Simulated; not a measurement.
# Ir2Cr6, a composed functional: a self-consistent calculation at fixed positions

Program: an electronic-structure code (development build), plane waves with its own PAW datasets. The cell is strained, with displaced atoms. It was generated, and needn't be a real material.

## Input

Lengths are in Å, energies in eV and positions fractional. Keys for the starting density, mixing and convergence are left out.

```yaml
crystal:
  lattice:
    - [4.596641, 0.009867, -0.005072]
    - [0.009867, 4.636728, -0.010218]
    - [-0.005072, -0.010218, 4.610105]
  atoms:
    - { symbol: Ir, position: [4.1e-05, 0.987671, 0.028541] }
    - { symbol: Ir, position: [0.548759, 0.521122, 0.471356] }
    - { symbol: Cr, position: [0.232068, 0.967894, 0.495392] }
    - { symbol: Cr, position: [0.508793, 0.757307, 0.964873] }
    - { symbol: Cr, position: [0.735571, 0.027936, 0.497451] }
    - { symbol: Cr, position: [0.489599, 0.274334, 0.983531] }
    - { symbol: Cr, position: [0.997766, 0.463634, 0.732056] }
    - { symbol: Cr, position: [0.004699, 0.488216, 0.249676] }
kpoints:
  mp_grid: { grid: [4, 4, 4], shift: [0.0, 0.0, 0.0] }
magnetization:
  spin_polarized: false
scf:
  occupations: { method: methfessel_paxton, width: 0.0325 }
  lower_state_search: "off"
hamiltonian:
  pseudopotentials: { kind: paw }
  xc: { exchange: { b88: 0.53, pbe: 0.47 }, correlation: pbe }
basis:
  ecutwfc: 420
```

## Result

- Free energy: -44198.5866 eV per cell, -5524.8233 eV per atom (its zero depends on the PAW datasets)
- Energy extrapolated to zero smearing: -44198.5865 eV per cell
- Valence electrons: 118
- k-points at the start of the run: 36
- Spin: not polarised

Electrons near each atom are the smooth valence density's integral over a sphere (radii in Å: Ir 1.40, Cr 1.40). The spheres may overlap, only waves up to 11 Å⁻¹ are summed, and the values aren't ionic charges.

| Atom | Electrons |
|---|---|
| Ir 1 | 16.42 |
| Ir 2 | 16.54 |
| Cr 3 | 14.00 |
| Cr 4 | 14.03 |
| Cr 5 | 14.13 |
| Cr 6 | 13.95 |
| Cr 7 | 14.03 |
| Cr 8 | 14.19 |

Long-wave Fourier components of the smooth valence density, as its integral over the cell times exp(-iG·r), in electrons:

| h k l | d, Å | Re | Im |
|---|---|---|---|
| 0 1 0 | 4.637 | -1.25 | -0.27 |
| 0 0 1 | 4.610 | -1.63 | -1.62 |
| 1 0 0 | 4.597 | 0.92 | 3.76 |
| 0 1 -1 | 3.276 | 0.72 | -0.45 |
| 1 1 0 | 3.271 | 4.66 | -6.14 |
| 0 1 1 | 3.262 | 2.27 | -0.88 |
| 1 0 -1 | 3.259 | -0.24 | 0.02 |
| 1 -1 0 | 3.257 | 0.41 | 0.39 |
| 1 0 1 | 3.252 | -0.31 | -6.72 |
| 1 1 -1 | 2.674 | -3.79 | 7.25 |
| 1 -1 1 | 2.662 | 3.57 | -1.70 |
| 1 1 1 | 2.662 | 0.27 | 1.46 |
| 1 -1 -1 | 2.658 | 8.51 | 3.55 |
| 0 2 0 | 2.318 | 28.0 | 7.12 |

This state isn't known to be the ground state.
